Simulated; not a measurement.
# NbSi6, r2SCAN: a self-consistent calculation at fixed positions

Program: an electronic-structure code (development build), plane waves with its own PAW datasets. The cell is a known structure type with other elements put in, at an estimated volume. It was generated, and needn't be a real material.

## Input

Lengths are in Å, energies in eV and positions fractional. Keys for the starting density, mixing and convergence are left out.

```yaml
crystal:
  lattice:
    - [4.814559, 0.0, 0.0]
    - [0.0, 4.814559, 0.0]
    - [0.0, 0.0, 4.814559]
  atoms:
    - { symbol: Nb, position: [0.0, 0.0, 0.0] }
    - { symbol: Si, position: [0.5, 0.5, 0.207] }
    - { symbol: Si, position: [0.5, 0.5, 0.793] }
    - { symbol: Si, position: [0.207, 0.5, 0.5] }
    - { symbol: Si, position: [0.793, 0.5, 0.5] }
    - { symbol: Si, position: [0.5, 0.207, 0.5] }
    - { symbol: Si, position: [0.5, 0.793, 0.5] }
kpoints:
  mp_grid: { grid: [4, 4, 4], shift: [0.5, 0.5, 0.5] }
magnetization:
  spin_polarized: false
scf:
  occupations: { method: fermi_dirac }
  lower_state_search: "off"
hamiltonian:
  pseudopotentials: { kind: paw }
  xc: r2scan
basis:
  ecutwfc: 500
```

## Result

- Free energy: -8374.5422 eV per cell, -1196.3632 eV per atom (its zero depends on the PAW datasets)
- Energy extrapolated to zero smearing: -8374.4432 eV per cell
- Valence electrons: 37
- k-points at the start of the run: 4
- Spin: not polarised

Electrons near each atom are the smooth valence density's integral over a sphere (radii in Å: Nb 1.40, Si 1.40). The spheres may overlap, only waves up to 11 Å⁻¹ are summed, and the values aren't ionic charges.

| Atom | Electrons |
|---|---|
| Nb 1 | 10.85 |
| Si 2 | 5.26 |
| Si 3 | 5.26 |
| Si 4 | 5.26 |
| Si 5 | 5.26 |
| Si 6 | 5.26 |
| Si 7 | 5.26 |

Long-wave Fourier components of the smooth valence density, as its integral over the cell times exp(-iG·r), in electrons:

| h k l | d, Å | Re | Im |
|---|---|---|---|
| 0 0 1 | 4.815 | 1.01 | 0.00 |
| 0 1 0 | 4.815 | 1.01 | 0.00 |
| 1 0 0 | 4.815 | 1.01 | 0.00 |
| 0 1 1 | 3.404 | 9.18 | 0.00 |
| 0 1 -1 | 3.404 | 9.18 | 0.00 |
| 1 0 1 | 3.404 | 9.18 | 0.00 |
| 1 0 -1 | 3.404 | 9.18 | 0.00 |
| 1 1 0 | 3.404 | 9.18 | 0.00 |
| 1 -1 0 | 3.404 | 9.18 | 0.00 |
| 1 1 1 | 2.780 | 7.35 | 0.00 |
| 1 1 -1 | 2.780 | 7.35 | 0.00 |
| 1 -1 1 | 2.780 | 7.35 | 0.00 |
| 1 -1 -1 | 2.780 | 7.35 | 0.00 |
| 0 0 2 | 2.407 | 6.41 | 0.00 |

This state isn't known to be the ground state.
